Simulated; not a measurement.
# Cr2O4, PBE +U: a self-consistent calculation at fixed positions

Program: an electronic-structure code (development build), plane waves with its own PAW datasets. The cell is a known structure type with other elements put in, at an estimated volume. It was generated, and needn't be a real material.

## Input

Lengths are in Å, energies in eV and positions fractional. Keys for the starting density, mixing and convergence are left out.

```yaml
crystal:
  lattice:
    - [4.34365407, 0.0, 0.0]
    - [0.0, 4.34365407, 0.0]
    - [0.0, 0.0, 2.85530828]
  atoms:
    - { symbol: Cr, position: [0.0, 0.0, 0.0], spin: 3.0 }
    - { symbol: Cr, position: [0.5, 0.5, 0.5], spin: 3.0 }
    - { symbol: O, position: [0.304, 0.304, 0.0] }
    - { symbol: O, position: [0.696, 0.696, 0.0] }
    - { symbol: O, position: [0.804, 0.196, 0.5] }
    - { symbol: O, position: [0.196, 0.804, 0.5] }
kpoints:
  mp_grid: { grid: [4, 4, 6], shift: [0.0, 0.0, 0.0] }
magnetization:
  spin_polarized: true
scf:
  occupations: { method: fermi_dirac, width: 0.0398 }
hamiltonian:
  pseudopotentials: { kind: paw }
  xc: pbe
  hubbard:
    sites: [{ species: Cr, l: d, u_eff: 6.91 }]
    projectors: all-electron-ortho-atomic
basis:
  ecutwfc: 420
```

## Result

- Free energy: -9015.6670 eV per cell, -1502.6112 eV per atom (its zero depends on the PAW datasets)
- Energy extrapolated to zero smearing: -9015.6623 eV per cell
- Valence electrons: 52
- k-points at the start of the run: 24
- Spin: collinear
- Total spin moment of the cell: about 4.0 μB

Electrons near each atom are the smooth valence density's integral over a sphere (radii in Å: Cr 1.40, O 0.95). The spheres may overlap, only waves up to 11 Å⁻¹ are summed, and the values aren't ionic charges. The spin moments are the program's own, from other spheres that don't overlap.

| Atom | Electrons | Spin moment, μB |
|---|---|---|
| Cr 1 | 15.14 | 2.15 |
| Cr 2 | 15.14 | 2.15 |
| O 3 | 5.81 | -0.32 |
| O 4 | 5.81 | -0.32 |
| O 5 | 5.81 | -0.32 |
| O 6 | 5.81 | -0.32 |

Long-wave Fourier components of the smooth valence density, as its integral over the cell times exp(-iG·r), in electrons:

| h k l | d, Å | Re | Im |
|---|---|---|---|
| 1 1 0 | 3.071 | 20.7 | 0.00 |
| 1 -1 0 | 3.071 | 20.7 | 0.00 |
| 0 1 1 | 2.386 | 10.6 | 0.00 |
| 0 1 -1 | 2.386 | 10.6 | 0.00 |
| 1 0 1 | 2.386 | 10.6 | 0.00 |
| 1 0 -1 | 2.386 | 10.6 | 0.00 |
| 0 2 0 | 2.172 | 3.84 | 0.00 |
| 2 0 0 | 2.172 | 3.84 | 0.00 |
| 1 1 1 | 2.091 | -11.5 | 0.00 |
| 1 1 -1 | 2.091 | -11.5 | 0.00 |
| 1 -1 1 | 2.091 | 11.5 | 0.00 |
| 1 -1 -1 | 2.091 | 11.5 | 0.00 |
| 1 2 0 | 1.942 | 6.96 | 0.00 |
| 1 -2 0 | 1.942 | -6.96 | 0.00 |

This state isn't known to be the ground state.
